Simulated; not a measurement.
# Tl2Sc2O4, PBE with spin-orbit coupling: a self-consistent calculation at fixed positions

Program: an electronic-structure code (development build), plane waves with its own PAW datasets. The cell is a known structure type with other elements put in, at an estimated volume. It was generated, and needn't be a real material.

## Input

Lengths are in Å, energies in eV and positions fractional. Keys for the starting density, mixing and convergence are left out.

```yaml
crystal:
  lattice:
    - [1.721322, 2.981415, 0.0]
    - [-1.721322, 2.981415, 0.0]
    - [0.0, 0.0, 13.189483]
  atoms:
    - { symbol: Tl, position: [0.3333, 0.3334, 0.25] }
    - { symbol: Tl, position: [0.6666, 0.6667, 0.75] }
    - { symbol: Sc, position: [0.0, 0.0, 0.0] }
    - { symbol: Sc, position: [0.0, 0.0, 0.5] }
    - { symbol: O, position: [0.3333, 0.3334, 0.0818] }
    - { symbol: O, position: [0.6666, 0.6667, 0.5818] }
    - { symbol: O, position: [0.3333, 0.3334, 0.4182] }
    - { symbol: O, position: [0.6667, 0.6667, 0.9182] }
kpoints:
  mp_grid: { grid: [6, 6, 2], shift: [0.0, 0.0, 0.5] }
magnetization:
  noncollinear: true
  spin_orbit: true
scf:
  occupations: { method: cold, width: 0.1415 }
hamiltonian:
  pseudopotentials: { kind: paw_fr }
  xc: pbe
basis:
  ecutwfc: 420
```

## Result

- Free energy: -29508.0302 eV per cell, -3688.5038 eV per atom (its zero depends on the PAW datasets)
- Energy extrapolated to zero smearing: -29508.0291 eV per cell
- Valence electrons: 72
- k-points at the start of the run: 36
- Spin: spinor wavefunctions, with every site's spin moment under 0.01 μB

Electrons near each atom are the smooth valence density's integral over a sphere (radii in Å: Tl 1.40, Sc 1.40, O 0.95). The spheres may overlap, only waves up to 11 Å⁻¹ are summed, and the values aren't ionic charges.

| Atom | Electrons |
|---|---|
| Tl 1 | 11.29 |
| Tl 2 | 11.29 |
| Sc 3 | 9.52 |
| Sc 4 | 9.52 |
| O 5 | 5.64 |
| O 6 | 5.64 |
| O 7 | 5.64 |
| O 8 | 5.64 |

Long-wave Fourier components of the smooth valence density, as its integral over the cell times exp(-iG·r), in electrons:

| h k l | d, Å | Re | Im |
|---|---|---|---|
| 0 0 2 | 6.595 | 8.42 | 0.00 |
| 0 0 4 | 3.297 | 19.9 | 0.00 |
| 1 0 0 | 2.981 | -3.50 | 0.00 |
| 0 1 0 | 2.981 | -3.51 | 0.01 |
| 1 1 0 | 2.981 | -3.50 | 0.00 |
| 1 0 1 | 2.908 | -19.0 | 0.00 |
| 1 0 -1 | 2.908 | 19.0 | 0.01 |
| 0 1 1 | 2.908 | -19.0 | 0.01 |
| 0 1 -1 | 2.908 | 19.0 | -0.01 |
| 1 1 1 | 2.908 | 19.0 | 0.00 |
| 1 1 -1 | 2.908 | -19.0 | 0.00 |
| 1 0 2 | 2.717 | 13.2 | 0.00 |
| 1 0 -2 | 2.717 | 13.2 | 0.00 |
| 0 1 2 | 2.717 | 13.2 | 0.00 |

This state isn't known to be the ground state.
